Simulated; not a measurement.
# Ni3In3, r2SCAN: a self-consistent calculation at fixed positions

Program: an electronic-structure code (development build), plane waves with its own PAW datasets. The cell matches entry 7222871 of the Crystallography Open Database, at 0.985 times its volume per atom.

## Input

Lengths are in Å, energies in eV and positions fractional. Keys for the starting density, mixing and convergence are left out.

```yaml
crystal:
  lattice:
    - [4.516764, 0.0, 0.0]
    - [-2.258382, 3.911637, 0.0]
    - [0.0, 0.0, 4.317788]
  atoms:
    - { symbol: Ni, position: [0.5, 0.0, 0.0] }
    - { symbol: Ni, position: [0.5, 0.5, 0.0] }
    - { symbol: Ni, position: [0.0, 0.5, 0.0] }
    - { symbol: In, position: [0.3333, 0.6667, 0.5] }
    - { symbol: In, position: [0.6666, 0.3333, 0.5] }
    - { symbol: In, position: [0.0, 0.0, 0.0] }
kpoints:
  mp_grid: { grid: [5, 5, 4], shift: [0.0, 0.0, 0.0] }
magnetization:
  spin_polarized: false
scf:
  occupations: { method: fermi_dirac }
  lower_state_search: "off"
hamiltonian:
  pseudopotentials: { kind: paw }
  xc: r2scan
basis:
  ecutwfc: 500
```

## Result

- Free energy: -34367.0108 eV per cell, -5727.8351 eV per atom (its zero depends on the PAW datasets)
- Energy extrapolated to zero smearing: -34366.9818 eV per cell
- Valence electrons: 93
- k-points at the start of the run: 27
- Spin: not polarised

Electrons near each atom are the smooth valence density's integral over a sphere (radii in Å: Ni 1.38, In 1.40). The spheres may overlap, only waves up to 11 Å⁻¹ are summed, and the values aren't ionic charges.

| Atom | Electrons |
|---|---|
| Ni 1 | 18.91 |
| Ni 2 | 18.92 |
| Ni 3 | 18.92 |
| In 4 | 12.11 |
| In 5 | 12.11 |
| In 6 | 12.46 |

Long-wave Fourier components of the smooth valence density, as its integral over the cell times exp(-iG·r), in electrons:

| h k l | d, Å | Re | Im |
|---|---|---|---|
| 0 0 1 | 4.318 | 37.3 | 0.00 |
| 0 1 0 | 3.912 | -15.3 | 0.00 |
| 1 0 0 | 3.912 | -15.3 | 0.00 |
| 1 -1 0 | 3.912 | -15.3 | 0.00 |
| 0 1 1 | 2.899 | 1.26 | 0.00 |
| 0 1 -1 | 2.899 | 1.26 | 0.00 |
| 1 0 1 | 2.899 | 1.26 | 0.00 |
| 1 0 -1 | 2.899 | 1.26 | 0.00 |
| 1 -1 1 | 2.899 | 1.26 | 0.00 |
| 1 -1 -1 | 2.899 | 1.26 | 0.00 |
| 1 1 0 | 2.258 | 5.16 | 0.00 |
| 1 -2 0 | 2.258 | 5.16 | 0.00 |
| 2 -1 0 | 2.258 | 5.16 | 0.01 |
| 0 0 2 | 2.159 | 49.2 | 0.00 |

This state isn't known to be the ground state.
